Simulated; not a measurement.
# V2F6K2, PBE +U: a self-consistent calculation at fixed positions

Program: an electronic-structure code (development build), plane waves with its own PAW datasets. The cell is strained, with displaced atoms. It was generated, and needn't be a real material.

## Input

Lengths are in Å, energies in eV and positions fractional. Keys for the starting density, mixing and convergence are left out.

```yaml
crystal:
  lattice:
    - [8.487619, -0.050855, 0.019353]
    - [-0.025427, 4.146158, -0.01329]
    - [0.009677, -0.01329, 4.197038]
  symmetry: { detect: false, time_reversal: true }
  atoms:
    - { symbol: V, position: [0.253092, 0.513893, 0.46576], spin: 2.0 }
    - { symbol: V, position: [0.738561, 0.474849, 0.466581], spin: 2.0 }
    - { symbol: F, position: [0.246099, 0.539691, 0.97035] }
    - { symbol: F, position: [0.740268, 0.521687, 0.049022] }
    - { symbol: F, position: [0.009547, 0.474716, 0.514519] }
    - { symbol: F, position: [0.495199, 0.508737, 0.504613] }
    - { symbol: F, position: [0.245994, 0.021907, 0.529879] }
    - { symbol: F, position: [0.724282, 0.973099, 0.485298] }
    - { symbol: K, position: [0.993149, 0.982771, 0.97063] }
    - { symbol: K, position: [0.509266, 0.965144, 0.000533] }
kpoints:
  mp_grid: { grid: [2, 4, 4], shift: [0.0, 0.0, 0.0] }
magnetization:
  spin_polarized: true
scf:
  occupations: { method: methfessel_paxton, width: 0.1881 }
  lower_state_search: standard
hamiltonian:
  pseudopotentials: { kind: paw }
  xc: pbe
  hubbard:
    projectors: all-electron-ortho-atomic
    sites: [{ species: V, l: d, u_eff: 3.43 }, { species: F, l: p, u_eff: 0.0 }]
    v: [{ species: [V, F], l: [d, p], v: 1.02, r_cut: 2.117 }]
basis:
  ecutwfc: 420
```

## Result

- Free energy: -13758.0139 eV per cell, -1375.8014 eV per atom (its zero depends on the PAW datasets)
- Energy extrapolated to zero smearing: -13758.0139 eV per cell
- Valence electrons: 86
- k-points at the start of the run: 20
- Spin: collinear
- Total spin moment of the cell: about 0.0 μB

Electrons near each atom are the smooth valence density's integral over a sphere (radii in Å: V 1.40, F 0.96, K 1.40). The spheres may overlap, only waves up to 11 Å⁻¹ are summed, and the values aren't ionic charges. The spin moments are the program's own, from other spheres that don't overlap.

| Atom | Electrons | Spin moment, μB |
|---|---|---|
| V 1 | 12.24 | 2.22 |
| V 2 | 12.62 | -1.92 |
| F 3 | 6.73 | 0.02 |
| F 4 | 6.80 | -0.04 |
| F 5 | 6.71 | 0.01 |
| F 6 | 6.74 | 0.01 |
| F 7 | 6.73 | 0.02 |
| F 8 | 6.74 | -0.03 |
| K 9 | 7.82 | 0.00 |
| K 10 | 7.83 | 0.00 |

Long-wave Fourier components of the smooth valence density, as its integral over the cell times exp(-iG·r), in electrons:

| h k l | d, Å | Re | Im |
|---|---|---|---|
| 1 0 0 | 8.487 | -2.27 | 0.00 |
| 2 0 0 | 4.244 | -19.4 | -5.03 |
| 0 0 1 | 4.197 | -19.7 | -2.46 |
| 0 1 0 | 4.146 | -19.5 | 3.33 |
| 1 0 1 | 3.769 | 6.01 | 2.90 |
| 1 0 -1 | 3.755 | -3.22 | -1.01 |
| 1 -1 0 | 3.743 | -0.56 | 3.08 |
| 1 1 0 | 3.708 | 1.41 | -1.04 |
| 2 0 1 | 2.991 | 14.7 | 7.35 |
| 2 -1 0 | 2.984 | 15.4 | 0.55 |
| 2 0 -1 | 2.977 | 15.6 | -3.06 |
| 0 1 -1 | 2.959 | 15.5 | -0.30 |
| 2 1 0 | 2.948 | 15.6 | -0.62 |
| 0 1 1 | 2.940 | 15.5 | 9.53 |

This state isn't known to be the ground state.
